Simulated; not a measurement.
# Pb2Cd6, a composed functional: a self-consistent calculation at fixed positions

Program: an electronic-structure code (development build), plane waves with its own PAW datasets. The cell is a known structure type with other elements put in, at an estimated volume, with no exact symmetry. It was generated, and needn't be a real material.

## Input

Lengths are in Å, energies in eV and positions fractional. Keys for the starting density, mixing and convergence are left out.

```yaml
crystal:
  lattice:
    - [3.72407009, 0.00304569, -0.03777111]
    - [1.85712716, -5.80939562, 0.02939647]
    - [0.09485883, 0.0752562, -9.3001985]
  atoms:
    - { symbol: Pb, position: [0.738757, 0.507868, 0.745018] }
    - { symbol: Pb, position: [0.264697, 0.490026, 0.241955] }
    - { symbol: Cd, position: [0.414917, 0.132886, 0.745459] }
    - { symbol: Cd, position: [0.578614, 0.845415, 0.246249] }
    - { symbol: Cd, position: [0.126008, 0.733952, 0.947228] }
    - { symbol: Cd, position: [0.83986, 0.261561, 0.440696] }
    - { symbol: Cd, position: [0.860711, 0.257455, 0.061085] }
    - { symbol: Cd, position: [0.147386, 0.723945, 0.551735] }
kpoints:
  mp_grid: { grid: [5, 3, 2], shift: [0.5, 0.5, 0.0] }
magnetization:
  spin_polarized: false
scf:
  occupations: { method: gaussian, width: 0.0268 }
  lower_state_search: "off"
hamiltonian:
  pseudopotentials: { kind: paw }
  xc: { exchange: r2scan, correlation: pbe }
basis:
  ecutwfc: 500
```

## Result

- Free energy: -73442.5395 eV per cell, -9180.3174 eV per atom (its zero depends on the PAW datasets)
- Energy extrapolated to zero smearing: -73442.5383 eV per cell
- Valence electrons: 148
- k-points at the start of the run: 16
- Spin: not polarised

Electrons near each atom are the smooth valence density's integral over a sphere (radii in Å: Pb 1.40, Cd 1.40). The spheres may overlap, only waves up to 11 Å⁻¹ are summed, and the values aren't ionic charges.

| Atom | Electrons |
|---|---|
| Pb 1 | 12.18 |
| Pb 2 | 12.23 |
| Cd 3 | 18.68 |
| Cd 4 | 18.73 |
| Cd 5 | 18.68 |
| Cd 6 | 18.67 |
| Cd 7 | 18.70 |
| Cd 8 | 18.69 |

Long-wave Fourier components of the smooth valence density, as its integral over the cell times exp(-iG·r), in electrons:

| h k l | d, Å | Re | Im |
|---|---|---|---|
| 0 0 1 | 9.298 | 0.04 | -1.77 |
| 0 1 0 | 5.810 | -7.91 | 1.08 |
| 0 1 -1 | 4.964 | -0.90 | -0.32 |
| 0 1 1 | 4.891 | 3.12 | 1.88 |
| 0 0 2 | 4.649 | -3.52 | -3.54 |
| 0 1 -2 | 3.659 | -4.67 | -0.17 |
| 0 1 2 | 3.601 | -5.84 | 1.38 |
| 1 0 0 | 3.547 | 9.57 | 1.00 |
| 1 1 0 | 3.545 | 15.7 | 0.88 |
| 1 0 1 | 3.342 | 15.9 | 0.10 |
| 1 1 1 | 3.328 | -9.49 | -3.06 |
| 1 1 -1 | 3.296 | 6.34 | 3.01 |
| 1 0 -1 | 3.288 | -10.3 | -0.44 |
| 0 0 3 | 3.099 | -0.87 | -2.04 |

This state isn't known to be the ground state.
